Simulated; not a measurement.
# Lu2P2O8, PBEsol: a self-consistent calculation at fixed positions

Program: an electronic-structure code (development build), plane waves with its own PAW datasets. The cell is strained, with displaced atoms. It was generated, and needn't be a real material.

## Input

Lengths are in Å, energies in eV and positions fractional. Keys for the starting density, mixing and convergence are left out.

```yaml
crystal:
  lattice:
    - [-3.390804, 3.377584, 2.931707]
    - [3.426846, -3.421791, 3.023173]
    - [3.334532, 3.36552, -2.982093]
  atoms:
    - { symbol: Lu, position: [0.890467, 0.128765, 0.753979] }
    - { symbol: Lu, position: [0.137093, 0.871037, 0.257307] }
    - { symbol: P, position: [0.627416, 0.36799, 0.25182] }
    - { symbol: P, position: [0.383649, 0.627617, 0.752394] }
    - { symbol: O, position: [0.644354, 0.231416, 0.432951] }
    - { symbol: O, position: [0.207007, 0.285559, 0.57558] }
    - { symbol: O, position: [0.283204, 0.215356, 0.063494] }
    - { symbol: O, position: [0.206244, 0.631183, 0.914659] }
    - { symbol: O, position: [0.363531, 0.786747, 0.571632] }
    - { symbol: O, position: [0.777876, 0.364075, 0.073696] }
    - { symbol: O, position: [0.725108, 0.800743, 0.947684] }
    - { symbol: O, position: [0.787419, 0.719215, 0.431246] }
kpoints:
  mp_grid: { grid: [4, 4, 4], shift: [0.5, 0.5, 0.0] }
magnetization:
  spin_polarized: false
scf:
  occupations: { method: gaussian, width: 0.0879 }
  lower_state_search: "off"
hamiltonian:
  pseudopotentials: { kind: paw }
  xc: pbesol
basis:
  ecutwfc: 420
```

## Result

- Free energy: -35205.5565 eV per cell, -2933.7964 eV per atom (its zero depends on the PAW datasets)
- Energy extrapolated to zero smearing: -35205.5565 eV per cell
- Valence electrons: 108
- k-points at the start of the run: 32
- Spin: not polarised

Electrons near each atom are the smooth valence density's integral over a sphere (radii in Å: Lu 1.40, P 1.39, O 0.95). The spheres may overlap, only waves up to 11 Å⁻¹ are summed, and the values aren't ionic charges.

| Atom | Electrons |
|---|---|
| Lu 1 | 23.11 |
| Lu 2 | 23.03 |
| P 3 | 10.22 |
| P 4 | 9.74 |
| O 5 | 6.01 |
| O 6 | 5.92 |
| O 7 | 5.92 |
| O 8 | 5.95 |
| O 9 | 5.92 |
| O 10 | 5.99 |
| O 11 | 5.91 |
| O 12 | 5.87 |

Long-wave Fourier components of the smooth valence density, as its integral over the cell times exp(-iG·r), in electrons:

| h k l | d, Å | Re | Im |
|---|---|---|---|
| 1 -1 0 | 4.814 | -0.02 | -0.03 |
| 0 0 1 | 4.735 | -0.35 | 0.36 |
| 0 1 -1 | 4.496 | -21.8 | -1.21 |
| 0 1 0 | 4.495 | 19.7 | -0.34 |
| 1 0 -1 | 4.442 | 19.1 | -1.73 |
| 1 0 0 | 4.431 | 21.4 | -1.99 |
| 1 -1 -1 | 3.380 | 48.5 | -1.31 |
| 1 -1 1 | 3.371 | -47.0 | 3.94 |
| 1 1 -1 | 2.977 | -1.93 | 1.39 |
| 1 -2 0 | 2.728 | -10.9 | 2.55 |
| 1 -2 1 | 2.726 | -11.0 | 2.75 |
| 2 -1 -1 | 2.690 | 11.3 | -3.50 |
| 0 1 -2 | 2.685 | -10.9 | -1.16 |
| 2 -1 0 | 2.685 | -10.2 | 4.35 |

This state isn't known to be the ground state.
